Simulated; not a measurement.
# Fe2Sn2Ti2, a composed functional: a self-consistent calculation at fixed positions

Program: an electronic-structure code (development build), plane waves with its own PAW datasets. The cell is strained, with displaced atoms. It was generated, and needn't be a real material.

## Input

Lengths are in Å, energies in eV and positions fractional. Keys for the starting density, mixing and convergence are left out.

```yaml
crystal:
  lattice:
    - [-3.048849, 6.039809, 2.99484]
    - [3.123078, 0.004112, 3.060844]
    - [3.149625, 3.08151, -0.022436]
  atoms:
    - { symbol: Fe, position: [0.017339, 0.03629, 0.971514] }
    - { symbol: Fe, position: [0.521594, 0.507265, 0.984139] }
    - { symbol: Sn, position: [0.259196, 0.761849, 0.538056] }
    - { symbol: Sn, position: [0.737841, 0.198413, 0.579583] }
    - { symbol: Ti, position: [0.091151, 0.334609, 0.27769] }
    - { symbol: Ti, position: [0.621955, 0.842977, 0.247032] }
kpoints:
  mp_grid: { grid: [3, 5, 5], shift: [0.5, 0.5, 0.0] }
magnetization:
  spin_polarized: false
scf:
  occupations: { method: fermi_dirac }
  lower_state_search: "off"
hamiltonian:
  pseudopotentials: { kind: paw }
  xc: { exchange: r2scan, correlation: pbesol }
basis:
  ecutwfc: 500
```

## Result

- Free energy: -26086.0527 eV per cell, -4347.6754 eV per atom (its zero depends on the PAW datasets)
- Energy extrapolated to zero smearing: -26085.9550 eV per cell
- Valence electrons: 84
- k-points at the start of the run: 38
- Spin: not polarised

Electrons near each atom are the smooth valence density's integral over a sphere (radii in Å: Fe 1.40, Sn 1.40, Ti 1.40). The spheres may overlap, only waves up to 11 Å⁻¹ are summed, and the values aren't ionic charges.

| Atom | Electrons |
|---|---|
| Fe 1 | 15.55 |
| Fe 2 | 15.51 |
| Sn 3 | 12.45 |
| Sn 4 | 12.62 |
| Ti 5 | 11.07 |
| Ti 6 | 11.17 |

Long-wave Fourier components of the smooth valence density, as its integral over the cell times exp(-iG·r), in electrons:

| h k l | d, Å | Re | Im |
|---|---|---|---|
| 1 0 0 | 6.998 | -0.33 | 2.02 |
| 0 1 1 | 3.764 | -0.56 | -0.05 |
| 1 0 1 | 3.723 | -1.16 | 1.81 |
| 0 1 0 | 3.706 | 3.87 | -2.05 |
| 0 0 1 | 3.591 | 6.22 | -6.09 |
| 1 1 1 | 3.556 | 2.43 | 17.1 |
| 1 -1 0 | 3.551 | 8.31 | 18.8 |
| 2 0 0 | 3.499 | 9.49 | -21.9 |
| 1 -1 -1 | 3.117 | 24.7 | 1.82 |
| 1 1 0 | 3.055 | 24.3 | -8.85 |
| 2 0 1 | 3.049 | 24.0 | -10.4 |
| 1 0 -1 | 2.843 | 0.46 | 2.09 |
| 2 -1 0 | 2.810 | -2.36 | 4.25 |
| 2 1 1 | 2.790 | 1.33 | -0.55 |

This state isn't known to be the ground state.
